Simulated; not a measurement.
# PCa3Cl3Lu2Ni4, a composed functional: a self-consistent calculation at fixed positions

Program: an electronic-structure code (development build), plane waves with its own PAW datasets. The cell is a stack of two films. It was generated, and needn't be a real material.

## Input

Lengths are in Å, energies in eV and positions fractional. Keys for the starting density, mixing and convergence are left out.

```yaml
crystal:
  lattice:
    - [5.36303, 0.100871, -0.012708]
    - [0.100871, 5.347594, -0.020894]
    - [-0.023983, -0.039433, 9.816695]
  atoms:
    - { symbol: P, position: [0.52281, 0.858365, 0.498239] }
    - { symbol: Ca, position: [0.460614, 0.358268, 0.445361] }
    - { symbol: Ca, position: [0.491327, 0.9106, 0.190475] }
    - { symbol: Ca, position: [0.006495, 0.860722, 0.474885] }
    - { symbol: Cl, position: [0.948775, 0.883608, 0.180078] }
    - { symbol: Cl, position: [0.00922, 0.385333, 0.469603] }
    - { symbol: Cl, position: [0.48031, 0.339245, 0.168097] }
    - { symbol: Lu, position: [0.894941, 0.224424, 0.967718] }
    - { symbol: Lu, position: [0.394454, 0.295289, 0.78834] }
    - { symbol: Ni, position: [0.859338, 0.505215, 0.711851] }
    - { symbol: Ni, position: [0.132468, 0.739664, 0.86542] }
    - { symbol: Ni, position: [0.65859, 0.782692, 0.852383] }
    - { symbol: Ni, position: [0.859292, 0.028021, 0.709605] }
kpoints:
  mp_grid: { grid: [4, 4, 2], shift: [0.5, 0.5, 0.5] }
magnetization:
  spin_polarized: false
scf:
  occupations: { method: fermi_dirac, width: 0.0389 }
  lower_state_search: "off"
hamiltonian:
  pseudopotentials: { kind: paw }
  xc: { exchange: r2scan, correlation: pbesol }
basis:
  ecutwfc: 500
```

## Result

- Free energy: -62415.9276 eV per cell, -4801.2252 eV per atom (its zero depends on the PAW datasets)
- Energy extrapolated to zero smearing: -62415.9076 eV per cell
- Valence electrons: 178
- k-points at the start of the run: 16
- Spin: not polarised

Electrons near each atom are the smooth valence density's integral over a sphere (radii in Å: P 1.39, Ca 1.40, Cl 1.28, Lu 1.40, Ni 1.38). The spheres may overlap, only waves up to 11 Å⁻¹ are summed, and the values aren't ionic charges.

| Atom | Electrons |
|---|---|
| P 1 | 4.59 |
| Ca 2 | 8.62 |
| Ca 3 | 8.65 |
| Ca 4 | 8.68 |
| Cl 5 | 6.34 |
| Cl 6 | 6.39 |
| Cl 7 | 6.37 |
| Lu 8 | 22.79 |
| Lu 9 | 22.76 |
| Ni 10 | 17.61 |
| Ni 11 | 17.41 |
| Ni 12 | 17.61 |
| Ni 13 | 17.66 |

Long-wave Fourier components of the smooth valence density, as its integral over the cell times exp(-iG·r), in electrons:

| h k l | d, Å | Re | Im |
|---|---|---|---|
| 0 0 1 | 9.816 | 23.1 | 63.1 |
| 1 0 0 | 5.360 | 16.8 | 25.6 |
| 0 1 0 | 5.345 | 5.77 | -9.45 |
| 0 0 2 | 4.908 | -24.1 | 30.1 |
| 1 0 -1 | 4.714 | 19.9 | -9.81 |
| 0 1 -1 | 4.709 | 4.18 | 5.78 |
| 1 0 1 | 4.695 | -12.3 | 21.2 |
| 0 1 1 | 4.679 | 9.61 | -12.1 |
| 1 1 0 | 3.858 | 5.31 | 19.4 |
| 1 -1 0 | 3.715 | 9.23 | 2.32 |
| 0 1 -2 | 3.629 | 11.4 | -0.69 |
| 1 0 -2 | 3.628 | 6.17 | -0.04 |
| 1 0 2 | 3.612 | 30.3 | -6.39 |
| 1 1 -1 | 3.602 | 19.0 | -2.57 |

This state isn't known to be the ground state.
